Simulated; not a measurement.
# MnZrNi, RPBE +U: a self-consistent calculation at fixed positions

Program: an electronic-structure code (development build), plane waves with its own PAW datasets. The cell is a known structure type with other elements put in, at an estimated volume. It was generated, and needn't be a real material.

## Input

Lengths are in Å, energies in eV and positions fractional. Keys for the starting density, mixing and convergence are left out.

```yaml
crystal:
  lattice:
    - [0.0, 2.881109, 2.881109]
    - [2.881109, 0.0, 2.881109]
    - [2.881109, 2.881109, 0.0]
  atoms:
    - { symbol: Mn, position: [0.0, 0.0, 0.0] }
    - { symbol: Zr, position: [0.25, 0.25, 0.25] }
    - { symbol: Ni, position: [0.5, 0.5, 0.5] }
kpoints:
  mp_grid: { grid: [5, 5, 5], shift: [0.0, 0.0, 0.0] }
magnetization:
  spin_polarized: false
scf:
  occupations: { method: fermi_dirac }
  lower_state_search: "off"
hamiltonian:
  pseudopotentials: { kind: paw }
  xc: rpbe
  hubbard:
    projectors: all-electron-ortho-atomic
    sites:
      - { species: Mn, l: d, u_eff: 2.6 }
      - { species: Ni, l: d, u_eff: 1.06 }
basis:
  ecutwfc: 420
```

## Result

- Free energy: -13932.7253 eV per cell, -4644.2418 eV per atom (its zero depends on the PAW datasets)
- Energy extrapolated to zero smearing: -13932.6378 eV per cell
- Valence electrons: 45
- k-points at the start of the run: 10
- Spin: not polarised

Electrons near each atom are the smooth valence density's integral over a sphere (radii in Å: Mn 1.40, Zr 1.40, Ni 1.38). The spheres may overlap, only waves up to 11 Å⁻¹ are summed, and the values aren't ionic charges.

| Atom | Electrons |
|---|---|
| Mn 1 | 14.70 |
| Zr 2 | 10.58 |
| Ni 3 | 17.85 |

Eigenvalues of the Hubbard occupation matrices (for one spin):

- Mn 1 3d: 0.36 0.36 0.77 0.77 0.77
- Ni 3 3d: 0.83 0.83 0.92 0.92 0.92

Long-wave Fourier components of the smooth valence density, as the integral over the cell of the density times exp(-iG·r), in electrons:

| h k l | d, Å | Re | Im |
|---|---|---|---|
| 0 1 0 | 3.327 | -3.17 | -6.61 |
| 1 0 0 | 3.327 | -3.17 | -6.61 |
| 0 0 1 | 3.327 | -3.17 | -6.61 |
| 1 1 1 | 3.327 | -3.17 | 6.61 |
| 0 1 1 | 2.881 | 17.8 | 0.00 |
| 1 0 1 | 2.881 | 17.8 | 0.00 |
| 1 1 0 | 2.881 | 17.8 | 0.00 |
| 1 -1 0 | 2.037 | 21.6 | 0.00 |
| 0 1 -1 | 2.037 | 21.6 | 0.00 |
| 1 0 -1 | 2.037 | 21.6 | 0.00 |
| 1 2 1 | 2.037 | 21.6 | 0.00 |
| 2 1 1 | 2.037 | 21.6 | 0.00 |
| 1 1 2 | 2.037 | 21.6 | 0.00 |
| 0 2 1 | 1.737 | -2.78 | 2.20 |

This state isn't known to be the ground state. Spin polarisation was switched off, and a magnetic state may lie much lower.
